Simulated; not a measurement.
# Hf2Fe4, r2SCAN with spin-orbit coupling: a self-consistent calculation at fixed positions

Program: an electronic-structure code (development build), plane waves with its own PAW datasets. The cell is a known structure type with other elements put in, at an estimated volume. It was generated, and needn't be a real material.

## Input

Lengths are in Å, energies in eV and positions fractional. Keys for the starting density, mixing and convergence are left out.

```yaml
crystal:
  lattice:
    - [0.0, 3.634269, 3.634269]
    - [3.634269, 0.0, 3.634269]
    - [3.634269, 3.634269, 0.0]
  atoms:
    - { symbol: Hf, position: [0.0, 0.0, 0.0] }
    - { symbol: Hf, position: [0.25, 0.25, 0.25] }
    - { symbol: Fe, position: [0.625, 0.625, 0.625], spin: 4, spin_axis: [0.70711, 0.70711, 0.0] }
    - { symbol: Fe, position: [0.125, 0.625, 0.625], spin: 4, spin_axis: [0.70711, 0.70711, 0.0] }
    - { symbol: Fe, position: [0.625, 0.625, 0.125], spin: 4, spin_axis: [0.70711, 0.70711, 0.0] }
    - { symbol: Fe, position: [0.625, 0.125, 0.625], spin: 4, spin_axis: [0.70711, 0.70711, 0.0] }
kpoints:
  mp_grid: { grid: [4, 4, 4], shift: [0.0, 0.0, 0.0] }
magnetization:
  noncollinear: true
  spin_orbit: true
scf:
  occupations: { method: fermi_dirac, width: 0.0498 }
hamiltonian:
  pseudopotentials: { kind: paw_fr }
  xc: r2scan
basis:
  ecutwfc: 500
```

## Result

- Free energy: -49354.7729 eV per cell, -8225.7955 eV per atom (its zero depends on the PAW datasets)
- Energy extrapolated to zero smearing: -49354.7647 eV per cell
- Valence electrons: 116
- k-points at the start of the run: 18
- Spin: spinor wavefunctions
- Total spin moment of the cell: about (5.3, 5.3, 0.0) μB

Electrons near each atom are the smooth valence density's integral over a sphere (radii in Å: Hf 1.40, Fe 1.40). The spheres may overlap, only waves up to 11 Å⁻¹ are summed, and the values aren't ionic charges. The spin moments are the program's own, under a smooth weight round each atom that overlaps its neighbours', so an atom can show some of a neighbour's spin and they needn't add up to the total.

| Atom | Electrons | Spin moment (x, y, z), μB |
|---|---|---|
| Hf 1 | 23.88 | -0.37, -0.37, 0.00 |
| Hf 2 | 23.88 | -0.37, -0.37, 0.00 |
| Fe 3 | 15.69 | 1.73, 1.73, 0.00 |
| Fe 4 | 15.68 | 1.73, 1.73, 0.00 |
| Fe 5 | 15.69 | 1.73, 1.73, 0.00 |
| Fe 6 | 15.68 | 1.73, 1.73, 0.00 |

Long-wave Fourier components of the smooth valence density, as its integral over the cell times exp(-iG·r), in electrons:

| h k l | d, Å | Re | Im |
|---|---|---|---|
| 0 0 1 | 4.197 | 1.87 | -1.87 |
| 0 1 0 | 4.197 | 1.87 | -1.87 |
| 1 0 0 | 4.197 | 1.87 | -1.87 |
| 1 1 1 | 4.197 | 1.87 | 1.87 |
| 0 1 -1 | 2.570 | 31.0 | 0.00 |
| 1 0 -1 | 2.570 | 31.0 | 0.00 |
| 1 1 2 | 2.570 | 31.0 | 0.00 |
| 1 2 1 | 2.570 | 31.0 | 0.00 |
| 1 -1 0 | 2.570 | 31.0 | 0.00 |
| 2 1 1 | 2.570 | 31.0 | 0.00 |
| 0 1 2 | 2.192 | 26.2 | 26.2 |
| 0 2 1 | 2.192 | 26.2 | 26.2 |
| 1 0 2 | 2.192 | 26.2 | 26.2 |
| 1 1 -1 | 2.192 | 26.2 | -26.2 |

This state isn't known to be the ground state.
